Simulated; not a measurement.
# PbSnS4Li2, r2SCAN: a self-consistent calculation at fixed positions

Program: an electronic-structure code (development build), plane waves with its own PAW datasets. The cell is a known structure type with other elements put in, then strained and with its atoms displaced. It was generated, and needn't be a real material.

## Input

Lengths are in Å, energies in eV and positions fractional. Keys for the starting density, mixing and convergence are left out.

```yaml
crystal:
  lattice:
    - [-3.346873, 3.34579, 3.980941]
    - [3.34666, -3.346327, 3.981213]
    - [3.346426, 3.34588, -3.981392]
  atoms:
    - { symbol: Pb, position: [0.986247, 0.98924, 0.989903] }
    - { symbol: Sn, position: [0.474983, 0.466798, 0.96634] }
    - { symbol: S, position: [0.456035, 0.488265, 0.63374] }
    - { symbol: S, position: [0.502878, 0.126691, 0.009239] }
    - { symbol: S, position: [0.859324, 0.868719, 0.387165] }
    - { symbol: S, position: [0.072656, 0.468465, 0.893458] }
    - { symbol: Li, position: [0.714856, 0.259522, 0.494602] }
    - { symbol: Li, position: [0.291425, 0.796315, 0.534055] }
kpoints:
  mp_grid: { grid: [4, 4, 4], shift: [0.5, 0.5, 0.5] }
magnetization:
  spin_polarized: false
scf:
  occupations: { method: fermi_dirac }
  lower_state_search: "off"
hamiltonian:
  pseudopotentials: { kind: paw }
  xc: r2scan
basis:
  ecutwfc: 500
```

## Result

- Free energy: -21998.5452 eV per cell, -2749.8181 eV per atom (its zero depends on the PAW datasets)
- Energy extrapolated to zero smearing: -21998.5452 eV per cell
- Valence electrons: 58
- k-points at the start of the run: 32
- Spin: not polarised

Electrons near each atom are the smooth valence density's integral over a sphere (radii in Å: Pb 1.40, Sn 1.40, S 1.32, Li 1.40). The spheres may overlap, only waves up to 11 Å⁻¹ are summed, and the values aren't ionic charges.

| Atom | Electrons |
|---|---|
| Pb 1 | 11.72 |
| Sn 2 | 12.81 |
| S 3 | 5.66 |
| S 4 | 5.49 |
| S 5 | 5.30 |
| S 6 | 5.42 |
| Li 7 | 3.05 |
| Li 8 | 2.66 |

Long-wave Fourier components of the smooth valence density, as its integral over the cell times exp(-iG·r), in electrons:

| h k l | d, Å | Re | Im |
|---|---|---|---|
| 1 0 -1 | 5.123 | -5.04 | -0.18 |
| 0 1 0 | 5.123 | -2.45 | -2.85 |
| 0 1 -1 | 5.123 | -2.75 | 2.25 |
| 1 0 0 | 5.122 | -3.21 | -0.36 |
| 1 -1 0 | 4.732 | 18.7 | -0.31 |
| 0 0 1 | 4.732 | 18.0 | 6.23 |
| 1 1 -1 | 3.981 | 6.23 | 1.64 |
| 1 -1 -1 | 3.346 | 13.4 | -1.79 |
| 1 -1 1 | 3.346 | 10.2 | -0.13 |
| 0 2 -1 | 3.047 | 18.8 | -6.87 |
| 1 1 -2 | 3.046 | 18.7 | 7.56 |
| 2 0 -1 | 3.046 | 20.1 | -5.97 |
| 1 1 0 | 3.046 | 16.2 | 9.86 |
| 1 -2 0 | 2.802 | 0.48 | -4.46 |

This state isn't known to be the ground state.
